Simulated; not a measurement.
# Pt2Sb4, PBE: a self-consistent calculation at fixed positions

Program: an electronic-structure code (development build), plane waves with its own PAW datasets. The cell is a known structure type with other elements put in, then strained and with its atoms displaced. It was generated, and needn't be a real material.

## Input

Lengths are in Å, energies in eV and positions fractional. Keys for the starting density, mixing and convergence are left out.

```yaml
crystal:
  lattice:
    - [-3.274928, 3.44937, 2.782579]
    - [3.329958, -3.458753, 2.857793]
    - [3.185588, 3.369412, -2.793535]
  atoms:
    - { symbol: Pt, position: [0.227241, 0.248452, 0.993643] }
    - { symbol: Pt, position: [0.750092, 0.749176, 0.99566] }
    - { symbol: Sb, position: [0.653617, 0.158109, 0.822103] }
    - { symbol: Sb, position: [0.185438, 0.355527, 0.51669] }
    - { symbol: Sb, position: [0.315118, 0.837405, 0.175377] }
    - { symbol: Sb, position: [0.837733, 0.682067, 0.48883] }
kpoints:
  mp_grid: { grid: [4, 4, 4], shift: [0.0, 0.5, 0.5] }
magnetization:
  spin_polarized: false
scf:
  occupations: { method: fermi_dirac }
  lower_state_search: "off"
hamiltonian:
  pseudopotentials: { kind: paw }
  xc: pbe
basis:
  ecutwfc: 420
```

## Result

- Free energy: -50984.0276 eV per cell, -8497.3379 eV per atom (its zero depends on the PAW datasets)
- Energy extrapolated to zero smearing: -50983.9809 eV per cell
- Valence electrons: 96
- k-points at the start of the run: 32
- Spin: not polarised

Electrons near each atom are the smooth valence density's integral over a sphere (radii in Å: Pt 1.40, Sb 1.40). The spheres may overlap, only waves up to 11 Å⁻¹ are summed, and the values aren't ionic charges.

| Atom | Electrons |
|---|---|
| Pt 1 | 17.11 |
| Pt 2 | 17.12 |
| Sb 3 | 13.07 |
| Sb 4 | 13.10 |
| Sb 5 | 13.07 |
| Sb 6 | 13.10 |

Long-wave Fourier components of the smooth valence density, as its integral over the cell times exp(-iG·r), in electrons:

| h k l | d, Å | Re | Im |
|---|---|---|---|
| 1 -1 0 | 4.773 | 17.8 | 0.43 |
| 0 0 1 | 4.647 | 16.0 | 1.45 |
| 0 1 -1 | 4.351 | -1.91 | -1.07 |
| 1 0 0 | 4.339 | 1.47 | -1.68 |
| 0 1 0 | 4.305 | 0.48 | 1.54 |
| 1 0 -1 | 4.223 | 2.43 | 1.86 |
| 1 -1 1 | 3.408 | 2.91 | 1.14 |
| 1 -1 -1 | 3.256 | 7.55 | -0.40 |
| 1 1 -1 | 2.820 | 12.7 | -2.08 |
| 1 -2 1 | 2.699 | 22.0 | 2.79 |
| 2 -1 0 | 2.672 | 25.5 | 1.21 |
| 1 -2 0 | 2.648 | -26.1 | -3.28 |
| 1 0 1 | 2.647 | -20.3 | -0.98 |
| 0 1 -2 | 2.633 | -21.6 | 0.52 |

This state isn't known to be the ground state.
